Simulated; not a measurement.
# DyNi2B2, PBE: a self-consistent calculation at fixed positions

Program: an electronic-structure code (development build), plane waves with its own PAW datasets. The cell is a known structure type with other elements put in, then strained and with its atoms displaced. It was generated, and needn't be a real material.

## Input

Lengths are in Å, energies in eV and positions fractional. Keys for the starting density, mixing and convergence are left out.

```yaml
crystal:
  lattice:
    - [-0.004894, 3.558331, -0.015453]
    - [3.623482, -0.004894, -0.019682]
    - [1.831687, 1.794301, -4.127465]
  atoms:
    - { symbol: Dy, position: [0.032635, 0.015046, 0.9806] }
    - { symbol: Ni, position: [0.730212, 0.201061, 0.53429] }
    - { symbol: Ni, position: [0.187974, 0.791501, 0.476432] }
    - { symbol: B, position: [0.286799, 0.27407, 0.321291] }
    - { symbol: B, position: [0.633294, 0.676659, 0.77292] }
kpoints:
  mp_grid: { grid: [6, 5, 5], shift: [0.0, 0.5, 0.5] }
magnetization:
  spin_polarized: true
scf:
  occupations: { method: fermi_dirac, width: 0.1073 }
hamiltonian:
  pseudopotentials: { kind: paw }
  xc: pbe
basis:
  ecutwfc: 420
```

## Result

- Free energy: -22595.0153 eV per cell, -4519.0031 eV per atom (its zero depends on the PAW datasets)
- Energy extrapolated to zero smearing: -22594.8978 eV per cell
- Valence electrons: 62
- k-points at the start of the run: 76
- Spin: collinear
- Total spin moment of the cell: about 4.9 μB

Electrons near each atom are the smooth valence density's integral over a sphere (radii in Å: Dy 1.40, Ni 1.38, B 1.15). The spheres may overlap, only waves up to 11 Å⁻¹ are summed, and the values aren't ionic charges. The spin moments are the program's own, from other spheres that don't overlap.

| Atom | Electrons | Spin moment, μB |
|---|---|---|
| Dy 1 | 18.24 | 4.79 |
| Ni 2 | 18.93 | 0.04 |
| Ni 3 | 19.00 | 0.04 |
| B 4 | 3.86 | 0.00 |
| B 5 | 3.28 | 0.00 |

Long-wave Fourier components of the smooth valence density, as its integral over the cell times exp(-iG·r), in electrons:

| h k l | d, Å | Re | Im |
|---|---|---|---|
| 0 0 1 | 4.110 | -15.7 | 3.06 |
| 0 1 1 | 3.329 | 7.66 | 0.82 |
| 0 1 0 | 3.302 | 20.5 | -1.24 |
| 1 0 1 | 3.276 | 2.15 | -2.96 |
| 1 0 0 | 3.255 | 15.3 | -2.15 |
| 1 -1 0 | 2.542 | -9.17 | -6.30 |
| 1 1 1 | 2.535 | -11.7 | -7.80 |
| 0 1 2 | 2.197 | 8.34 | 1.16 |
| 1 0 2 | 2.180 | 20.8 | 2.04 |
| 0 1 -1 | 2.174 | 0.34 | -1.99 |
| 1 1 2 | 2.171 | 31.3 | 3.94 |
| 1 -1 -1 | 2.163 | 29.9 | 3.63 |
| 1 0 -1 | 2.162 | 11.0 | -2.00 |
| 1 -1 1 | 2.161 | 26.7 | 3.82 |

This state isn't known to be the ground state. An open f shell has many self-consistent states, and a run often ends in a higher one.
